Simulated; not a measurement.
# CdFe3Dy2, a composed functional: a self-consistent calculation at fixed positions

Program: an electronic-structure code (development build), plane waves with its own PAW datasets. The cell is a crystal's, with a point defect. It was generated, and needn't be a real material.

## Input

Lengths are in Å, energies in eV and positions fractional. Keys for the starting density, mixing and convergence are left out.

```yaml
crystal:
  lattice:
    - [0.080705, 3.704308, 3.711147]
    - [3.863082, 0.049725, 3.742127]
    - [3.84424, 3.716446, 0.068567]
  atoms:
    - { symbol: Cd, position: [0.620634, 0.626212, 0.623104] }
    - { symbol: Fe, position: [0.12072, 0.622975, 0.639168] }
    - { symbol: Fe, position: [0.609169, 0.638491, 0.148341] }
    - { symbol: Fe, position: [0.602796, 0.159276, 0.592985] }
    - { symbol: Dy, position: [0.998553, 0.992658, 0.959952] }
    - { symbol: Dy, position: [0.260813, 0.225738, 0.281237] }
kpoints:
  mp_grid: { grid: [4, 4, 4], shift: [0.0, 0.0, 0.0] }
magnetization:
  spin_polarized: false
scf:
  occupations: { method: cold, width: 0.0267 }
  lower_state_search: "off"
hamiltonian:
  pseudopotentials: { kind: paw }
  xc: { exchange: rpw86, correlation: vwn5 }
basis:
  ecutwfc: 420
```

## Result

- Free energy: -43444.7510 eV per cell, -7240.7918 eV per atom (its zero depends on the PAW datasets)
- Energy extrapolated to zero smearing: -43444.7511 eV per cell
- Valence electrons: 108
- k-points at the start of the run: 36
- Spin: not polarised

Electrons near each atom are the smooth valence density's integral over a sphere (radii in Å: Cd 1.40, Fe 1.40, Dy 1.40). The spheres may overlap, only waves up to 11 Å⁻¹ are summed, and the values aren't ionic charges.

| Atom | Electrons |
|---|---|
| Cd 1 | 19.23 |
| Fe 2 | 15.71 |
| Fe 3 | 15.72 |
| Fe 4 | 15.73 |
| Dy 5 | 18.09 |
| Dy 6 | 18.11 |

Long-wave Fourier components of the smooth valence density, as its integral over the cell times exp(-iG·r), in electrons:

| h k l | d, Å | Re | Im |
|---|---|---|---|
| 1 1 1 | 4.382 | -1.31 | 4.15 |
| 0 1 0 | 4.305 | -4.54 | 5.29 |
| 0 0 1 | 4.276 | -11.5 | 6.93 |
| 1 0 0 | 4.259 | -8.70 | 3.15 |
| 0 1 1 | 3.812 | 1.59 | 2.15 |
| 1 1 0 | 3.691 | 0.97 | -2.93 |
| 1 0 1 | 3.685 | 6.29 | 5.80 |
| 1 2 1 | 2.687 | 20.6 | 2.48 |
| 1 1 2 | 2.671 | 18.9 | 7.02 |
| 1 -1 0 | 2.628 | 24.7 | -4.43 |
| 2 1 1 | 2.621 | 20.0 | 3.45 |
| 1 0 -1 | 2.617 | 24.3 | -5.54 |
| 0 1 -1 | 2.595 | 24.1 | 5.99 |
| 1 2 2 | 2.314 | 20.3 | -18.9 |

This state isn't known to be the ground state.
